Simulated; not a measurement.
# Mg2Na2Sb2, r2SCAN: a self-consistent calculation at fixed positions

Program: an electronic-structure code (development build), plane waves with its own PAW datasets. The cell matches entry 9008323 of the Crystallography Open Database, at 0.991 times its volume per atom.

## Input

Lengths are in Å, energies in eV and positions fractional. Keys for the starting density, mixing and convergence are left out.

```yaml
crystal:
  lattice:
    - [4.639672, 0.0, 0.0]
    - [0.0, 4.639672, 0.0]
    - [0.0, 0.0, 7.618116]
  atoms:
    - { symbol: Mg, position: [0.0, 0.0, 0.0] }
    - { symbol: Mg, position: [0.5, 0.5, 0.0] }
    - { symbol: Na, position: [0.5, 0.0, 0.63839] }
    - { symbol: Na, position: [0.0, 0.5, 0.36161] }
    - { symbol: Sb, position: [0.5, 0.0, 0.22429] }
    - { symbol: Sb, position: [0.0, 0.5, 0.77571] }
kpoints:
  mp_grid: { grid: [4, 4, 3], shift: [0.5, 0.5, 0.0] }
magnetization:
  spin_polarized: false
scf:
  occupations: { method: fermi_dirac }
  lower_state_search: "off"
hamiltonian:
  pseudopotentials: { kind: paw }
  xc: r2scan
basis:
  ecutwfc: 500
```

## Result

- Free energy: -19832.3137 eV per cell, -3305.3856 eV per atom (its zero depends on the PAW datasets)
- Energy extrapolated to zero smearing: -19832.3137 eV per cell
- Valence electrons: 68
- k-points at the start of the run: 6
- Spin: not polarised

Electrons near each atom are the smooth valence density's integral over a sphere (radii in Å: Mg 1.40, Na 1.40, Sb 1.40). The spheres may overlap, only waves up to 11 Å⁻¹ are summed, and the values aren't ionic charges.

| Atom | Electrons |
|---|---|
| Mg 1 | 8.91 |
| Mg 2 | 8.91 |
| Na 3 | 8.19 |
| Na 4 | 8.19 |
| Sb 5 | 13.24 |
| Sb 6 | 13.24 |

Long-wave Fourier components of the smooth valence density, as its integral over the cell times exp(-iG·r), in electrons:

| h k l | d, Å | Re | Im |
|---|---|---|---|
| 0 0 1 | 7.618 | 12.1 | 0.00 |
| 0 1 1 | 3.963 | 0.00 | -10.5 |
| 0 1 -1 | 3.963 | 0.00 | 10.5 |
| 1 0 1 | 3.963 | 0.00 | 10.5 |
| 1 0 -1 | 3.963 | 0.00 | -10.5 |
| 0 0 2 | 3.809 | -7.12 | 0.00 |
| 1 1 0 | 3.281 | -18.2 | 0.00 |
| 1 -1 0 | 3.281 | -18.2 | 0.00 |
| 1 1 1 | 3.013 | 19.9 | 0.00 |
| 1 1 -1 | 3.013 | 19.9 | 0.00 |
| 1 -1 1 | 3.013 | 19.9 | 0.00 |
| 1 -1 -1 | 3.013 | 19.9 | 0.00 |
| 0 1 2 | 2.944 | 0.00 | -18.6 |
| 0 1 -2 | 2.944 | 0.00 | 18.6 |

This state isn't known to be the ground state.
